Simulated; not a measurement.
# CaTe, a composed functional: a self-consistent calculation at fixed positions

Program: an electronic-structure code (development build), plane waves with its own PAW datasets. The cell matches entry 9008608 of the Crystallography Open Database, at 0.996 times its volume per atom.

## Input

Lengths are in Å, energies in eV and positions fractional. Keys for the starting density, mixing and convergence are left out.

```yaml
crystal:
  lattice:
    - [0.0, 3.16815749, 3.16815749]
    - [3.16815749, 0.0, 3.16815749]
    - [3.16815749, 3.16815749, 0.0]
  atoms:
    - { symbol: Ca, position: [0.0, 0.0, 0.0] }
    - { symbol: Te, position: [0.5, 0.5, 0.5] }
kpoints:
  mp_grid: { grid: [5, 5, 5], shift: [0.0, 0.0, 0.0] }
magnetization:
  spin_polarized: false
scf:
  occupations: { method: fermi_dirac }
  lower_state_search: "off"
hamiltonian:
  pseudopotentials: { kind: paw }
  xc: { exchange: { slater: 0.39, rpbe: 0.61 }, correlation: pbe }
basis:
  ecutwfc: 420
```

## Result

- Free energy: -8699.8223 eV per cell, -4349.9112 eV per atom (its zero depends on the PAW datasets)
- Energy extrapolated to zero smearing: -8699.8223 eV per cell
- Valence electrons: 26
- k-points at the start of the run: 10
- Spin: not polarised

Electrons near each atom are the smooth valence density's integral over a sphere (radii in Å: Ca 1.40, Te 1.40). The spheres may overlap, only waves up to 11 Å⁻¹ are summed, and the values aren't ionic charges.

| Atom | Electrons |
|---|---|
| Ca 1 | 8.39 |
| Te 2 | 14.22 |

Long-wave Fourier components of the smooth valence density, as its integral over the cell times exp(-iG·r), in electrons:

| h k l | d, Å | Re | Im |
|---|---|---|---|
| 0 0 1 | 3.658 | -4.57 | 0.00 |
| 0 1 0 | 3.658 | -4.57 | 0.00 |
| 1 0 0 | 3.658 | -4.57 | 0.00 |
| 1 1 1 | 3.658 | -4.57 | 0.00 |
| 0 1 1 | 3.168 | 15.7 | 0.00 |
| 1 0 1 | 3.168 | 15.7 | 0.00 |
| 1 1 0 | 3.168 | 15.7 | 0.00 |
| 0 1 -1 | 2.240 | 11.1 | 0.00 |
| 1 0 -1 | 2.240 | 11.1 | 0.00 |
| 1 1 2 | 2.240 | 11.1 | 0.00 |
| 1 2 1 | 2.240 | 11.1 | 0.00 |
| 1 -1 0 | 2.240 | 11.1 | 0.00 |
| 2 1 1 | 2.240 | 11.1 | 0.00 |
| 0 1 2 | 1.911 | -2.20 | 0.00 |

This state isn't known to be the ground state.
